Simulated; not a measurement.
# Eu2Pt2Ge6, r2SCAN +U: a self-consistent calculation at fixed positions

Program: an electronic-structure code (development build), plane waves with its own PAW datasets. The cell matches entry 8102937 of the Crystallography Open Database, at 0.973 times its volume per atom.

## Input

Lengths are in Å, energies in eV and positions fractional. Keys for the starting density, mixing and convergence are left out.

```yaml
crystal:
  lattice:
    - [0.0, 0.0, 9.97263202]
    - [4.42343836, 0.0, 0.0]
    - [0.0, 4.42343836, 0.0]
  atoms:
    - { symbol: Eu, position: [0.0, 0.0, 0.0], spin: 7.0 }
    - { symbol: Eu, position: [0.5, 0.5, 0.5], spin: -7.0 }
    - { symbol: Pt, position: [0.14751, 0.5, 0.5] }
    - { symbol: Pt, position: [0.64751, 0.0, 0.0] }
    - { symbol: Ge, position: [0.4045, 0.0, 0.0] }
    - { symbol: Ge, position: [0.9045, 0.5, 0.5] }
    - { symbol: Ge, position: [0.25688, 0.0, 0.5] }
    - { symbol: Ge, position: [0.75688, 0.5, 0.0] }
    - { symbol: Ge, position: [0.25688, 0.5, 0.0] }
    - { symbol: Ge, position: [0.75688, 0.0, 0.5] }
kpoints:
  mp_grid: { grid: [2, 4, 4], shift: [0.5, 0.5, 0.5] }
magnetization:
  spin_polarized: true
scf:
  occupations: { method: fermi_dirac, width: 0.0614 }
hamiltonian:
  pseudopotentials: { kind: paw }
  xc: r2scan
  hubbard:
    projectors: atomic
    sites: [{ species: Eu, l: f, u: 7.34, j: 0.9 }]
basis:
  ecutwfc: 500
```

## Result

- Free energy: -68457.3012 eV per cell, -6845.7301 eV per atom (its zero depends on the PAW datasets)
- Energy extrapolated to zero smearing: -68457.2833 eV per cell
- Valence electrons: 154
- k-points at the start of the run: 3
- Spin: collinear
- Total spin moment of the cell: about 0.0 μB

Electrons near each atom are the smooth valence density's integral over a sphere (radii in Å: Eu 1.40, Pt 1.40, Ge 1.40). The spheres may overlap, only waves up to 11 Å⁻¹ are summed, and the values aren't ionic charges. The spin moments are the program's own, from other spheres that don't overlap.

| Atom | Electrons | Spin moment, μB |
|---|---|---|
| Eu 1 | 14.91 | 6.96 |
| Eu 2 | 14.91 | -6.96 |
| Pt 3 | 17.26 | 0.00 |
| Pt 4 | 17.26 | 0.00 |
| Ge 5 | 13.16 | 0.00 |
| Ge 6 | 13.16 | 0.00 |
| Ge 7 | 13.17 | 0.01 |
| Ge 8 | 13.17 | -0.01 |
| Ge 9 | 13.17 | 0.01 |
| Ge 10 | 13.17 | -0.01 |

Long-wave Fourier components of the smooth valence density, as its integral over the cell times exp(-iG·r), in electrons:

| h k l | d, Å | Re | Im |
|---|---|---|---|
| 2 0 0 | 4.986 | -20.4 | -2.07 |
| 1 0 1 | 4.043 | -10.5 | 9.07 |
| 1 0 -1 | 4.043 | -10.5 | 9.07 |
| 1 1 0 | 4.043 | -10.5 | 9.07 |
| 1 -1 0 | 4.043 | -10.5 | 9.07 |
| 0 1 1 | 3.128 | 23.0 | 0.00 |
| 0 1 -1 | 3.128 | 23.0 | 0.00 |
| 3 0 1 | 2.658 | 39.5 | -10.8 |
| 3 0 -1 | 2.658 | 39.5 | -10.8 |
| 3 1 0 | 2.658 | 39.5 | -10.8 |
| 3 -1 0 | 2.658 | 39.5 | -10.8 |
| 2 1 1 | 2.650 | 54.2 | -4.67 |
| 2 1 -1 | 2.650 | 54.2 | -4.67 |
| 2 -1 1 | 2.650 | 54.2 | -4.67 |

This state isn't known to be the ground state.
